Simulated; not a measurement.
# InZnSb4, a composed functional: a self-consistent calculation at fixed positions

Program: an electronic-structure code (development build), plane waves with its own PAW datasets. The cell is a crystal's, with a point defect. It was generated, and needn't be a real material.

## Input

Lengths are in Å, energies in eV and positions fractional. Keys for the starting density, mixing and convergence are left out.

```yaml
crystal:
  lattice:
    - [-0.072204, 5.992589, 0.023796]
    - [5.664018, -0.072204, 0.228269]
    - [2.567713, 2.936404, -6.024802]
  atoms:
    - { symbol: In, position: [0.753284, 0.274745, 0.492035] }
    - { symbol: Zn, position: [0.005449, 0.985912, 0.999348] }
    - { symbol: Sb, position: [0.382699, 0.39063, 0.732216] }
    - { symbol: Sb, position: [0.636993, 0.097557, 0.241216] }
    - { symbol: Sb, position: [0.95066, 0.853571, 0.74426] }
    - { symbol: Sb, position: [0.119284, 0.657, 0.211236] }
kpoints:
  mp_grid: { grid: [4, 4, 3], shift: [0.0, 0.5, 0.5] }
magnetization:
  spin_polarized: false
scf:
  occupations: { method: fermi_dirac, width: 0.0114 }
  lower_state_search: "off"
hamiltonian:
  pseudopotentials: { kind: paw }
  xc: { exchange: r2scan, correlation: pbesol }
basis:
  ecutwfc: 500
```

## Result

- Free energy: -34979.7601 eV per cell, -5829.9600 eV per atom (its zero depends on the PAW datasets)
- Energy extrapolated to zero smearing: -34979.7579 eV per cell
- Valence electrons: 85
- k-points at the start of the run: 24
- Spin: not polarised

Electrons near each atom are the smooth valence density's integral over a sphere (radii in Å: In 1.40, Zn 1.40, Sb 1.40). The spheres may overlap, only waves up to 11 Å⁻¹ are summed, and the values aren't ionic charges.

| Atom | Electrons |
|---|---|
| In 1 | 11.74 |
| Zn 2 | 11.85 |
| Sb 3 | 13.05 |
| Sb 4 | 13.07 |
| Sb 5 | 12.99 |
| Sb 6 | 13.09 |

Long-wave Fourier components of the smooth valence density, as its integral over the cell times exp(-iG·r), in electrons:

| h k l | d, Å | Re | Im |
|---|---|---|---|
| 0 0 1 | 6.136 | 1.66 | -0.21 |
| 1 0 0 | 5.404 | 14.3 | 6.69 |
| 1 0 1 | 5.364 | 18.8 | -9.75 |
| 0 1 0 | 5.290 | 10.0 | -4.40 |
| 0 1 1 | 4.988 | 12.0 | 8.39 |
| 1 -1 0 | 4.163 | -1.10 | -8.10 |
| 1 1 1 | 4.060 | 0.76 | 7.90 |
| 1 -1 1 | 3.529 | 18.6 | 37.3 |
| 1 1 0 | 3.487 | 22.9 | 37.7 |
| 0 1 -1 | 3.443 | 9.88 | 15.5 |
| 1 0 -1 | 3.393 | 5.80 | -10.8 |
| 1 -1 -1 | 3.367 | 7.82 | -36.6 |
| 1 0 2 | 3.364 | 2.62 | 8.30 |
| 1 1 2 | 3.293 | 20.2 | -37.0 |

This state isn't known to be the ground state.
